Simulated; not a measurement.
# In2Te4K2, r2SCAN: a self-consistent calculation at fixed positions

Program: an electronic-structure code (development build), plane waves with its own PAW datasets. The cell is strained, with displaced atoms. It was generated, and needn't be a real material.

## Input

Lengths are in Å, energies in eV and positions fractional. Keys for the starting density, mixing and convergence are left out.

```yaml
crystal:
  lattice:
    - [-4.34175, 4.356529, 3.788947]
    - [4.338078, -4.329575, 3.753639]
    - [4.346271, 4.334096, -3.757872]
  atoms:
    - { symbol: In, position: [0.725958, 0.220909, 0.500931] }
    - { symbol: In, position: [0.25958, 0.77257, 0.496793] }
    - { symbol: Te, position: [0.6611, 0.1599, 0.849102] }
    - { symbol: Te, position: [0.1963, 0.342371, 0.529509] }
    - { symbol: Te, position: [0.318159, 0.783497, 0.143271] }
    - { symbol: Te, position: [0.815217, 0.681669, 0.485734] }
    - { symbol: K, position: [0.255033, 0.2497, 0.983913] }
    - { symbol: K, position: [0.7256, 0.721443, 0.987699] }
kpoints:
  mp_grid: { grid: [3, 3, 3], shift: [0.0, 0.0, 0.0] }
magnetization:
  spin_polarized: false
scf:
  occupations: { method: gaussian, width: 0.0138 }
  lower_state_search: "off"
hamiltonian:
  pseudopotentials: { kind: paw }
  xc: r2scan
basis:
  ecutwfc: 500
```

## Result

- Free energy: -42294.4019 eV per cell, -5286.8002 eV per atom (its zero depends on the PAW datasets)
- Energy extrapolated to zero smearing: -42294.4019 eV per cell
- Valence electrons: 108
- k-points at the start of the run: 14
- Spin: not polarised

Electrons near each atom are the smooth valence density's integral over a sphere (radii in Å: In 1.40, Te 1.40, K 1.40). The spheres may overlap, only waves up to 11 Å⁻¹ are summed, and the values aren't ionic charges.

| Atom | Electrons |
|---|---|
| In 1 | 11.30 |
| In 2 | 11.41 |
| Te 3 | 14.18 |
| Te 4 | 14.10 |
| Te 5 | 14.16 |
| Te 6 | 14.08 |
| K 7 | 7.83 |
| K 8 | 7.82 |

Long-wave Fourier components of the smooth valence density, as the integral over the cell of the density times exp(-iG·r), in electrons:

| h k l | d, Å | Re | Im |
|---|---|---|---|
| 0 0 1 | 6.146 | -18.0 | 2.90 |
| 1 -1 0 | 6.140 | -16.8 | 2.81 |
| 1 0 0 | 5.716 | -6.53 | -1.41 |
| 1 0 -1 | 5.697 | -0.99 | 0.46 |
| 0 1 0 | 5.692 | -0.85 | 2.78 |
| 0 1 -1 | 5.676 | -9.15 | -2.45 |
| 1 -1 1 | 4.345 | 1.78 | 2.62 |
| 1 -1 -1 | 4.342 | 2.97 | -0.08 |
| 1 1 -1 | 3.771 | 15.7 | 1.73 |
| 1 0 1 | 3.464 | -25.1 | -1.48 |
| 2 -1 0 | 3.463 | 31.7 | -0.49 |
| 2 -1 -1 | 3.458 | -29.8 | -0.57 |
| 0 1 1 | 3.458 | 29.2 | 2.33 |
| 1 0 -2 | 3.451 | 29.8 | 1.18 |

This state isn't known to be the ground state.
